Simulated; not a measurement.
# KAs4O6Br, PBE: a self-consistent calculation at fixed positions

Program: an electronic-structure code (development build), plane waves with its own PAW datasets. The cell is a slab in vacuum. It was generated, and needn't be a real material.

## Input

Lengths are in Å, energies in eV and positions fractional. Keys for the starting density, mixing and convergence are left out.

```yaml
crystal:
  lattice:
    - [9.073942, 0.0, 0.0]
    - [0.002177, -5.329619, 0.0]
    - [0.0, 0.0, 20.60895343]
  atoms:
    - { symbol: K, position: [0.500486, 0.913585, 0.42358048] }
    - { symbol: As, position: [0.212476, 0.398722, 0.49800713] }
    - { symbol: As, position: [0.203413, 0.909937, 0.57641953] }
    - { symbol: As, position: [0.795869, 0.421567, 0.5024194] }
    - { symbol: As, position: [0.785877, 0.912399, 0.57587926] }
    - { symbol: O, position: [0.328897, 0.658813, 0.54184673] }
    - { symbol: O, position: [0.321464, 0.166566, 0.54086784] }
    - { symbol: O, position: [0.315178, 0.426737, 0.42637558] }
    - { symbol: O, position: [0.684433, 0.434635, 0.42717176] }
    - { symbol: O, position: [0.678252, 0.153509, 0.54059498] }
    - { symbol: O, position: [0.673551, 0.659959, 0.53857609] }
    - { symbol: Br, position: [0.996664, 0.919245, 0.42621586] }
kpoints:
  mp_grid: { grid: [2, 4, 1], shift: [0.0, 0.0, 0.0] }
magnetization:
  spin_polarized: false
scf:
  occupations: { method: fermi_dirac }
hamiltonian:
  pseudopotentials: { kind: paw }
  xc: pbe
basis:
  ecutwfc: 420
```

## Result

- Free energy: -27144.9762 eV per cell, -2262.0814 eV per atom (its zero depends on the PAW datasets)
- Energy extrapolated to zero smearing: -27144.9136 eV per cell
- Valence electrons: 112
- k-points at the start of the run: 6
- Spin: not polarised

Electrons near each atom are the smooth valence density's integral over a sphere (radii in Å: K 1.40, As 1.40, O 0.95, Br 1.40). The spheres may overlap, only waves up to 11 Å⁻¹ are summed, and the values aren't ionic charges.

| Atom | Electrons |
|---|---|
| K 1 | 7.77 |
| As 2 | 14.88 |
| As 3 | 14.10 |
| As 4 | 14.56 |
| As 5 | 14.45 |
| O 6 | 5.57 |
| O 7 | 5.67 |
| O 8 | 5.57 |
| O 9 | 5.48 |
| O 10 | 5.67 |
| O 11 | 5.66 |
| Br 12 | 5.89 |

Long-wave Fourier components of the smooth valence density, as its integral over the cell times exp(-iG·r), in electrons:

| h k l | d, Å | Re | Im |
|---|---|---|---|
| 0 0 1 | 20.609 | -104 | 7.02 |
| 0 0 2 | 10.305 | 81.6 | -13.1 |
| 1 0 0 | 9.074 | -2.59 | 0.20 |
| 1 0 1 | 8.305 | 2.12 | 3.26 |
| 1 0 -1 | 8.305 | 2.68 | -3.70 |
| 0 0 3 | 6.870 | -51.5 | 17.7 |
| 1 0 2 | 6.810 | -1.17 | -5.43 |
| 1 0 -2 | 6.810 | -2.32 | 5.96 |
| 1 0 3 | 5.477 | -0.36 | 5.49 |
| 1 0 -3 | 5.477 | 1.39 | -6.11 |
| 0 1 0 | 5.330 | 0.45 | 1.32 |
| 0 1 1 | 5.160 | -3.35 | 9.92 |
| 0 1 -1 | 5.160 | 7.51 | -9.15 |
| 0 0 4 | 5.152 | 21.3 | -20.2 |

This state isn't known to be the ground state.
